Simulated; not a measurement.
# Rb4N4O7, PBEsol: a self-consistent calculation at fixed positions

Program: an electronic-structure code (development build), plane waves with its own PAW datasets. The cell is a crystal's, with a point defect. It was generated, and needn't be a real material. It carries a charge of +2 e.

## Input

Lengths are in Å, energies in eV and positions fractional. Keys for the starting density, mixing and convergence are left out.

```yaml
crystal:
  lattice:
    - [5.152507, 0.086018, -0.007843]
    - [0.086468, 5.18201, -0.070186]
    - [-0.019995, -0.162986, 11.86353]
  atoms:
    - { symbol: Rb, position: [0.742381, 0.305009, 0.738718] }
    - { symbol: Rb, position: [0.308675, 0.728313, 0.25615] }
    - { symbol: Rb, position: [0.209358, 0.241805, 0.517539] }
    - { symbol: Rb, position: [0.785132, 0.775025, 0.012094] }
    - { symbol: "N", position: [0.702699, 0.715717, 0.519286] }
    - { symbol: "N", position: [0.317976, 0.308664, 0.998537] }
    - { symbol: "N", position: [0.819051, 0.192562, 0.246402] }
    - { symbol: "N", position: [0.170893, 0.825, 0.753395] }
    - { symbol: O, position: [0.455383, 0.746963, 0.459444] }
    - { symbol: O, position: [0.258255, 0.57493, 0.038703] }
    - { symbol: O, position: [0.194814, 0.088363, 0.717724] }
    - { symbol: O, position: [0.074552, 0.212303, 0.277566] }
    - { symbol: O, position: [0.763639, 0.925496, 0.219534] }
    - { symbol: O, position: [0.724675, 0.385302, 0.53381] }
    - { symbol: O, position: [0.564221, 0.256132, 0.947519] }
kpoints:
  mp_grid: { grid: [4, 4, 2], shift: [0.0, 0.0, 0.5] }
magnetization:
  spin_polarized: false
scf:
  occupations: { method: cold, width: 0.0195 }
  lower_state_search: "off"
hamiltonian:
  pseudopotentials: { kind: paw }
  xc: pbesol
total_charge: 2
basis:
  ecutwfc: 420
```

## Result

- Free energy: -18297.6939 eV per cell, -1219.8463 eV per atom (its zero depends on the PAW datasets)
- Energy extrapolated to zero smearing: -18297.6933 eV per cell
- Valence electrons: 96
- k-points at the start of the run: 16
- Spin: not polarised

Electrons near each atom are the smooth valence density's integral over a sphere (radii in Å: Rb 1.40, N 1.02, O 0.95). The spheres may overlap, only waves up to 11 Å⁻¹ are summed, and the values aren't ionic charges.

| Atom | Electrons |
|---|---|
| Rb 1 | 7.49 |
| Rb 2 | 7.48 |
| Rb 3 | 7.48 |
| Rb 4 | 7.46 |
| N 5 | 4.48 |
| N 6 | 4.83 |
| N 7 | 4.98 |
| N 8 | 4.42 |
| O 9 | 5.49 |
| O 10 | 5.51 |
| O 11 | 5.47 |
| O 12 | 5.62 |
| O 13 | 5.55 |
| O 14 | 5.36 |
| O 15 | 5.56 |

Long-wave Fourier components of the smooth valence density, as the integral over the cell of the density times exp(-iG·r), in electrons:

| h k l | d, Å | Re | Im |
|---|---|---|---|
| 0 0 1 | 11.860 | -1.90 | -4.81 |
| 0 0 2 | 5.930 | 3.66 | -5.19 |
| 0 1 0 | 5.178 | 0.60 | -6.52 |
| 1 0 0 | 5.150 | -3.03 | -0.68 |
| 0 1 -1 | 4.794 | -10.6 | 4.89 |
| 1 0 -1 | 4.729 | -0.70 | 1.54 |
| 1 0 1 | 4.720 | -0.77 | -1.68 |
| 0 1 1 | 4.699 | 9.25 | 0.32 |
| 0 1 -2 | 3.954 | -18.8 | 3.30 |
| 0 0 3 | 3.953 | 3.12 | 7.08 |
| 1 0 -2 | 3.893 | -17.8 | 6.44 |
| 1 0 2 | 3.884 | -13.7 | -2.43 |
| 0 1 2 | 3.849 | -16.8 | 4.77 |
| 1 1 0 | 3.714 | 7.45 | -5.80 |

This state isn't known to be the ground state.
